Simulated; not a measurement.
# Mn2Br3I, a composed functional: a self-consistent calculation at fixed positions

Program: an electronic-structure code (development build), plane waves with its own PAW datasets. The cell is a crystal's, with a point defect. It was generated, and needn't be a real material.

## Input

Lengths are in Å, energies in eV and positions fractional. Keys for the starting density, mixing and convergence are left out.

```yaml
crystal:
  lattice:
    - [5.614122, 3.260119, -0.053868]
    - [-1.92288, 3.34933, -0.09967]
    - [0.037109, -0.165067, 6.297227]
  atoms:
    - { symbol: Mn, position: [0.002856, 0.973701, 0.006766] }
    - { symbol: Mn, position: [0.491325, 0.473912, 0.99842] }
    - { symbol: Br, position: [0.199885, 0.53478, 0.275756] }
    - { symbol: Br, position: [0.663406, 0.992231, 0.226972] }
    - { symbol: I, position: [0.349395, 0.013652, 0.736772] }
    - { symbol: Br, position: [0.824192, 0.470149, 0.775496] }
kpoints:
  mp_grid: { grid: [3, 5, 3], shift: [0.5, 0.0, 0.5] }
magnetization:
  spin_polarized: false
scf:
  occupations: { method: fermi_dirac, width: 0.0172 }
  lower_state_search: "off"
hamiltonian:
  pseudopotentials: { kind: paw }
  xc: { exchange: rpw86, correlation: none }
total_charge: 1
basis:
  ecutwfc: 420
```

## Result

- Free energy: -23592.5712 eV per cell, -3932.0952 eV per atom (its zero depends on the PAW datasets)
- Energy extrapolated to zero smearing: -23592.5579 eV per cell
- Valence electrons: 67
- k-points at the start of the run: 23
- Spin: not polarised

Electrons near each atom are the smooth valence density's integral over a sphere (radii in Å: Mn 1.40, Br 1.40, I 1.40). The spheres may overlap, only waves up to 11 Å⁻¹ are summed, and the values aren't ionic charges.

| Atom | Electrons |
|---|---|
| Mn 1 | 13.89 |
| Mn 2 | 14.17 |
| Br 3 | 5.93 |
| Br 4 | 5.97 |
| I 5 | 15.01 |
| Br 6 | 5.96 |

Long-wave Fourier components of the smooth valence density, as its integral over the cell times exp(-iG·r), in electrons:

| h k l | d, Å | Re | Im |
|---|---|---|---|
| 1 0 0 | 6.491 | -7.28 | -8.44 |
| 0 0 1 | 6.290 | 26.5 | 8.62 |
| 1 0 -1 | 4.554 | -5.73 | 7.19 |
| 1 0 1 | 4.481 | 6.35 | -3.36 |
| 0 1 0 | 3.858 | 8.14 | -0.71 |
| 0 1 -1 | 3.367 | -3.00 | -7.12 |
| 1 1 0 | 3.323 | 11.3 | -1.41 |
| 1 -1 0 | 3.310 | 10.8 | -9.42 |
| 2 0 0 | 3.246 | 12.2 | 8.86 |
| 0 1 1 | 3.216 | 1.96 | 6.79 |
| 0 0 2 | 3.145 | 2.19 | -1.22 |
| 1 1 -1 | 3.004 | 5.09 | 9.71 |
| 1 -1 1 | 2.974 | 35.8 | -7.04 |
| 2 0 -1 | 2.904 | 35.5 | 1.85 |

This state isn't known to be the ground state.
